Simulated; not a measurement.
# Al2Rh6, PBE: a self-consistent calculation at fixed positions

Program: an electronic-structure code (development build), plane waves with its own PAW datasets. The cell is a known structure type with other elements put in, at an estimated volume. It was generated, and needn't be a real material.

## Input

Lengths are in Å, energies in eV and positions fractional. Keys for the starting density, mixing and convergence are left out.

```yaml
crystal:
  lattice:
    - [2.504972, 4.338735, 0.0]
    - [-2.504972, 4.338735, 0.0]
    - [-2.504972, 1.446242, 4.816614]
  atoms:
    - { symbol: Al, position: [0.3333, 0.3334, 0.9999] }
    - { symbol: Al, position: [0.6667, 0.6666, 0.0001] }
    - { symbol: Rh, position: [0.078, 0.1773, 0.234] }
    - { symbol: Rh, position: [0.7447, 0.844, 0.234] }
    - { symbol: Rh, position: [0.4113, 0.5107, 0.234] }
    - { symbol: Rh, position: [0.922, 0.8227, 0.766] }
    - { symbol: Rh, position: [0.2553, 0.156, 0.766] }
    - { symbol: Rh, position: [0.5887, 0.4893, 0.766] }
kpoints:
  mp_grid: { grid: [4, 5, 4], shift: [0.0, 0.5, 0.5] }
magnetization:
  spin_polarized: false
scf:
  occupations: { method: gaussian, width: 0.1517 }
  lower_state_search: "off"
hamiltonian:
  pseudopotentials: { kind: paw }
  xc: pbe
basis:
  ecutwfc: 420
```

## Result

- Free energy: -39478.8405 eV per cell, -4934.8551 eV per atom (its zero depends on the PAW datasets)
- Energy extrapolated to zero smearing: -39478.7614 eV per cell
- Valence electrons: 108
- k-points at the start of the run: 40
- Spin: not polarised

Electrons near each atom are the smooth valence density's integral over a sphere (radii in Å: Al 1.40, Rh 1.40). The spheres may overlap, only waves up to 11 Å⁻¹ are summed, and the values aren't ionic charges.

| Atom | Electrons |
|---|---|
| Al 1 | 6.89 |
| Al 2 | 6.89 |
| Rh 3 | 16.71 |
| Rh 4 | 16.71 |
| Rh 5 | 16.71 |
| Rh 6 | 16.71 |
| Rh 7 | 16.71 |
| Rh 8 | 16.71 |

Long-wave Fourier components of the smooth valence density, as its integral over the cell times exp(-iG·r), in electrons:

| h k l | d, Å | Re | Im |
|---|---|---|---|
| 0 0 1 | 4.817 | 12.0 | 0.00 |
| 0 1 1 | 4.155 | -1.47 | 0.00 |
| 1 1 0 | 4.155 | -1.47 | 0.00 |
| 1 0 0 | 4.155 | -1.47 | 0.00 |
| 1 0 -1 | 3.720 | -1.19 | 0.00 |
| 1 1 1 | 3.720 | -1.19 | 0.00 |
| 0 1 0 | 3.720 | -1.19 | 0.00 |
| 0 1 2 | 2.776 | -0.42 | 0.00 |
| 1 1 -1 | 2.776 | -0.42 | 0.00 |
| 1 0 1 | 2.776 | -0.42 | 0.00 |
| 1 2 1 | 2.505 | -26.5 | 0.00 |
| 2 1 0 | 2.505 | -26.5 | 0.00 |
| 1 -1 -1 | 2.505 | -26.5 | 0.00 |
| 0 0 2 | 2.408 | -50.2 | 0.00 |

This state isn't known to be the ground state.
